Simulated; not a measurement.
# B3N6NaSr4, a composed functional: a self-consistent calculation at fixed positions

Program: an electronic-structure code (development build), plane waves with its own PAW datasets. The cell is a known structure type with other elements put in, at an estimated volume, with no exact symmetry. It was generated, and needn't be a real material.

## Input

Lengths are in Å, energies in eV and positions fractional. Keys for the starting density, mixing and convergence are left out.

```yaml
crystal:
  lattice:
    - [-3.90431288, 3.80913506, 3.78847215]
    - [3.87072256, -3.81041907, 3.75616685]
    - [3.80934026, 3.71544645, -3.78975717]
  atoms:
    - { symbol: B, position: [0.000694, 0.493469, 0.500969] }
    - { symbol: B, position: [0.498344, 0.999969, 0.495543] }
    - { symbol: B, position: [0.509462, 0.500561, 0.996302] }
    - { symbol: "N", position: [0.009196, 0.326714, 0.330248] }
    - { symbol: "N", position: [0.323739, 0.997459, 0.325506] }
    - { symbol: "N", position: [0.009093, 0.680837, 0.680556] }
    - { symbol: "N", position: [0.679983, 0.004931, 0.686099] }
    - { symbol: "N", position: [0.325157, 0.318117, 0.994945] }
    - { symbol: "N", position: [0.673834, 0.675761, 0.992416] }
    - { symbol: Na, position: [0.001841, 0.999072, 0.001567] }
    - { symbol: Sr, position: [0.499111, 0.497691, 0.49974] }
    - { symbol: Sr, position: [0.508504, 0.997776, 0.000902] }
    - { symbol: Sr, position: [0.99815, 0.002753, 0.489796] }
    - { symbol: Sr, position: [0.005298, 0.50391, 0.996349] }
kpoints:
  mp_grid: { grid: [4, 4, 4], shift: [0.0, 0.5, 0.5] }
magnetization:
  spin_polarized: false
scf:
  occupations: { method: fermi_dirac }
  lower_state_search: "off"
hamiltonian:
  pseudopotentials: { kind: paw }
  xc: { exchange: { slater: 0.61, b88: 0.39 }, correlation: pbe }
basis:
  ecutwfc: 420
```

## Result

- Free energy: -18026.1784 eV per cell, -1287.5842 eV per atom (its zero depends on the PAW datasets)
- Energy extrapolated to zero smearing: -18026.1784 eV per cell
- Valence electrons: 88
- k-points at the start of the run: 32
- Spin: not polarised

Electrons near each atom are the smooth valence density's integral over a sphere (radii in Å: B 1.15, N 1.02, Na 1.40, Sr 1.40). The spheres may overlap, only waves up to 11 Å⁻¹ are summed, and the values aren't ionic charges.

| Atom | Electrons |
|---|---|
| B 1 | 4.31 |
| B 2 | 4.47 |
| B 3 | 4.45 |
| N 4 | 5.05 |
| N 5 | 5.10 |
| N 6 | 4.98 |
| N 7 | 4.97 |
| N 8 | 4.97 |
| N 9 | 5.10 |
| Na 10 | 8.54 |
| Sr 11 | 8.06 |
| Sr 12 | 8.06 |
| Sr 13 | 8.06 |
| Sr 14 | 8.06 |

Long-wave Fourier components of the smooth valence density, as its integral over the cell times exp(-iG·r), in electrons:

| h k l | d, Å | Re | Im |
|---|---|---|---|
| 1 -1 0 | 5.442 | 6.76 | 0.54 |
| 1 0 -1 | 5.405 | 6.72 | 0.95 |
| 0 1 0 | 5.358 | 6.98 | -0.04 |
| 0 1 -1 | 5.328 | 7.04 | 1.58 |
| 1 0 0 | 5.326 | 6.77 | -0.31 |
| 0 0 1 | 5.308 | 6.96 | 0.26 |
| 1 -1 -1 | 3.839 | 0.29 | 0.35 |
| 1 1 -1 | 3.772 | 0.29 | 0.76 |
| 1 -1 1 | 3.761 | 0.28 | -0.60 |
| 2 -1 -1 | 3.150 | -5.97 | 0.19 |
| 1 -2 0 | 3.132 | -5.54 | 0.69 |
| 2 -1 0 | 3.113 | -5.71 | 0.35 |
| 2 0 -1 | 3.109 | -5.46 | -0.69 |
| 1 -2 1 | 3.105 | -4.88 | 0.22 |

This state isn't known to be the ground state.
